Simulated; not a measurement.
# Cl6Cr2, a composed functional: a self-consistent calculation at fixed positions

Program: an electronic-structure code (development build), plane waves with its own PAW datasets. The cell is a known structure type with other elements put in, at an estimated volume. It was generated, and needn't be a real material.

## Input

Lengths are in Å, energies in eV and positions fractional. Keys for the starting density, mixing and convergence are left out.

```yaml
crystal:
  lattice:
    - [3.23789469, 5.59585385, 0.0]
    - [3.23789469, -5.59585385, 0.0]
    - [2.1607199, 0.0, -5.72422584]
  atoms:
    - { symbol: Cl, position: [0.224, 0.224, 0.798] }
    - { symbol: Cl, position: [0.776, 0.776, 0.202] }
    - { symbol: Cl, position: [0.962, 0.6, 0.736] }
    - { symbol: Cl, position: [0.4, 0.038, 0.264] }
    - { symbol: Cl, position: [0.038, 0.4, 0.264] }
    - { symbol: Cl, position: [0.6, 0.962, 0.736] }
    - { symbol: Cr, position: [0.175, 0.825, 0.0] }
    - { symbol: Cr, position: [0.825, 0.175, 0.0] }
kpoints:
  mp_grid: { grid: [4, 4, 3], shift: [0.5, 0.5, 0.5] }
magnetization:
  spin_polarized: false
scf:
  occupations: { method: fermi_dirac, width: 0.0501 }
  lower_state_search: "off"
hamiltonian:
  pseudopotentials: { kind: paw }
  xc: { exchange: { rpw86: 0.69, rpbe: 0.31 }, correlation: lda }
basis:
  ecutwfc: 420
```

## Result

- Free energy: -13504.0280 eV per cell, -1688.0035 eV per atom (its zero depends on the PAW datasets)
- Energy extrapolated to zero smearing: -13503.9332 eV per cell
- Valence electrons: 70
- k-points at the start of the run: 16
- Spin: not polarised

Electrons near each atom are the smooth valence density's integral over a sphere (radii in Å: Cl 1.28, Cr 1.40). The spheres may overlap, only waves up to 11 Å⁻¹ are summed, and the values aren't ionic charges.

| Atom | Electrons |
|---|---|
| Cl 1 | 6.17 |
| Cl 2 | 6.17 |
| Cl 3 | 6.17 |
| Cl 4 | 6.17 |
| Cl 5 | 6.17 |
| Cl 6 | 6.17 |
| Cr 7 | 12.88 |
| Cr 8 | 12.88 |

Long-wave Fourier components of the smooth valence density, as its integral over the cell times exp(-iG·r), in electrons:

| h k l | d, Å | Re | Im |
|---|---|---|---|
| 0 0 1 | 5.724 | 25.6 | 0.00 |
| 1 -1 0 | 5.596 | -17.4 | 0.00 |
| 0 1 0 | 5.328 | 14.4 | 0.00 |
| 1 0 0 | 5.328 | 14.4 | 0.00 |
| 0 1 1 | 4.694 | 12.0 | 0.00 |
| 1 0 1 | 4.694 | 12.0 | 0.00 |
| 1 -1 1 | 4.002 | -8.69 | 0.00 |
| 1 -1 -1 | 4.002 | -8.69 | 0.00 |
| 0 1 -1 | 3.408 | 8.39 | 0.00 |
| 1 0 -1 | 3.408 | 8.39 | 0.00 |
| 1 1 1 | 3.182 | 14.9 | 0.00 |
| 1 -2 0 | 3.177 | -20.5 | 0.00 |
| 2 -1 0 | 3.177 | -20.5 | 0.00 |
| 1 1 0 | 3.029 | -1.17 | 0.00 |

This state isn't known to be the ground state.
